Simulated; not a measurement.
# Sr2Au4S4, r2SCANh: a self-consistent calculation at fixed positions

Program: an electronic-structure code (development build), plane waves with its own PAW datasets. The cell is a known structure type with other elements put in, at an estimated volume. It was generated, and needn't be a real material.

## Input

Lengths are in Å, energies in eV and positions fractional. Keys for the starting density, mixing and convergence are left out.

```yaml
crystal:
  lattice:
    - [0.0, 6.224553, 0.0]
    - [6.224553, 0.0, 0.0]
    - [3.112277, 3.112277, -6.228333]
  atoms:
    - { symbol: Sr, position: [0.375, 0.625, 0.75] }
    - { symbol: Sr, position: [0.625, 0.375, 0.25] }
    - { symbol: Au, position: [0.0, 0.5, 0.5] }
    - { symbol: Au, position: [0.5, 0.0, 0.0] }
    - { symbol: Au, position: [0.0, 0.0, 0.5] }
    - { symbol: Au, position: [0.0, 0.0, 0.0] }
    - { symbol: S, position: [0.1303, 0.3803, 0.2394] }
    - { symbol: S, position: [0.3803, 0.1303, 0.7394] }
    - { symbol: S, position: [0.8697, 0.6197, 0.7606] }
    - { symbol: S, position: [0.6197, 0.8697, 0.2606] }
kpoints:
  mp_grid: { grid: [2, 2, 2], shift: [0, 0, 0] }
magnetization:
  spin_polarized: false
scf:
  occupations: { method: fermi_dirac }
hamiltonian:
  pseudopotentials: { kind: paw }
  xc: r2scanh
basis:
  ecutwfc: 500
```

## Result

The hybrid ran on the mesh above. Its free energy and density were then corrected to a 3×3×3 mesh, by adding the change that an r2SCAN run showed between the two meshes.

- Free energy: -63392.6210 eV per cell, -6339.2621 eV per atom (its zero depends on the PAW datasets)
- Valence electrons: 120
- k-points at the start of the run: 4
- Spin: not polarised

Electrons near each atom are the smooth valence density's integral over a sphere (radii in Å: Sr 1.40, Au 1.40, S 1.32). The spheres may overlap, only waves up to 11 Å⁻¹ are summed, and the values aren't ionic charges.

| Atom | Electrons |
|---|---|
| Sr 1 | 7.95 |
| Sr 2 | 7.95 |
| Au 3 | 18.07 |
| Au 4 | 18.07 |
| Au 5 | 18.07 |
| Au 6 | 18.07 |
| S 7 | 5.65 |
| S 8 | 5.65 |
| S 9 | 5.65 |
| S 10 | 5.65 |

Long-wave Fourier components of the smooth valence density, as its integral over the cell times exp(-iG·r), in electrons:

| h k l | d, Å | Re | Im |
|---|---|---|---|
| 0 1 0 | 5.568 | 21.7 | 0.00 |
| 0 1 1 | 5.568 | 21.7 | 0.00 |
| 1 0 0 | 5.568 | 21.7 | 0.00 |
| 1 0 1 | 5.568 | -21.7 | 0.00 |
| 1 1 2 | 3.595 | 2.48 | 0.00 |
| 1 -1 1 | 3.595 | 2.48 | 0.00 |
| 1 -1 -1 | 3.595 | -2.48 | 0.00 |
| 1 1 0 | 3.595 | -2.48 | 0.00 |
| 0 1 2 | 3.454 | 32.7 | 0.00 |
| 1 0 2 | 3.454 | 32.7 | 0.00 |
| 0 1 -1 | 3.454 | 32.7 | 0.00 |
| 1 0 -1 | 3.454 | -32.7 | 0.00 |
| 0 0 2 | 3.114 | 27.6 | 0.00 |
| 0 2 1 | 3.112 | 20.7 | 0.00 |

This state isn't known to be the ground state.
